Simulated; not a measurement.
# Ag2Bi2S4Se, a composed functional: a self-consistent calculation at fixed positions

Program: an electronic-structure code (development build), plane waves with its own PAW datasets. The cell is a crystal's, with a point defect. It was generated, and needn't be a real material.

## Input

Lengths are in Å, energies in eV and positions fractional. Keys for the starting density, mixing and convergence are left out.

```yaml
crystal:
  lattice:
    - [2.526553, -5.814729, -3.562962]
    - [0.014981, 2.211044, -3.577541]
    - [5.948746, 4.032849, -0.02467]
  atoms:
    - { symbol: Ag, position: [0.004438, 0.016471, 0.021531] }
    - { symbol: Ag, position: [0.504532, 0.482611, 0.01913] }
    - { symbol: Bi, position: [0.22679, 0.220431, 0.509121] }
    - { symbol: Bi, position: [0.756428, 0.8025, 0.483873] }
    - { symbol: S, position: [0.144968, 0.581306, 0.773543] }
    - { symbol: S, position: [0.639716, 0.085221, 0.797023] }
    - { symbol: S, position: [0.377542, 0.897972, 0.196077] }
    - { symbol: S, position: [0.888852, 0.396628, 0.234258] }
    - { symbol: Se, position: [0.319631, 0.098725, 0.880966] }
kpoints:
  mp_grid: { grid: [2, 3, 2], shift: [0, 0, 0] }
magnetization:
  spin_polarized: false
scf:
  occupations: { method: fermi_dirac }
hamiltonian:
  pseudopotentials: { kind: paw }
  xc:
    exchange: pbe
    correlation: pbe
    exx: { coeff: 0.159, omega: 0.169 }
basis:
  ecutwfc: 420
```

## Result

The hybrid ran on the mesh above. Its free energy and density were then corrected to a 3×5×3 mesh, by adding the change that a PBE run showed between the two meshes.

- Free energy: -49058.1012 eV per cell, -5450.9001 eV per atom (its zero depends on the PAW datasets)
- Valence electrons: 108
- k-points at the start of the run: 8
- Spin: not polarised

Electrons near each atom are the smooth valence density's integral over a sphere (radii in Å: Ag 1.40, Bi 1.40, S 1.32, Se 1.40). The spheres may overlap, only waves up to 11 Å⁻¹ are summed, and the values aren't ionic charges.

| Atom | Electrons |
|---|---|
| Ag 1 | 17.96 |
| Ag 2 | 18.09 |
| Bi 3 | 12.72 |
| Bi 4 | 12.54 |
| S 5 | 5.35 |
| S 6 | 5.19 |
| S 7 | 5.42 |
| S 8 | 5.19 |
| Se 9 | 15.68 |

Long-wave Fourier components of the smooth valence density, as its integral over the cell times exp(-iG·r), in electrons:

| h k l | d, Å | Re | Im |
|---|---|---|---|
| 1 0 0 | 7.171 | -3.66 | -13.5 |
| 0 0 1 | 6.758 | 23.9 | 5.01 |
| 1 0 -1 | 5.386 | -18.2 | -4.83 |
| 1 0 1 | 4.554 | 2.71 | -13.4 |
| 0 1 1 | 4.025 | 9.53 | -1.28 |
| 0 1 0 | 4.006 | 15.3 | -11.0 |
| 1 -1 -1 | 3.588 | 3.32 | -9.29 |
| 2 0 0 | 3.586 | 1.75 | 5.77 |
| 1 1 0 | 3.572 | -1.93 | -6.16 |
| 1 1 1 | 3.437 | 28.1 | -15.0 |
| 1 -1 0 | 3.427 | 34.7 | -8.40 |
| 2 0 -1 | 3.411 | 32.7 | 17.0 |
| 0 0 2 | 3.379 | 33.4 | 5.49 |
| 1 0 -2 | 3.274 | -5.57 | 4.17 |

This state isn't known to be the ground state.
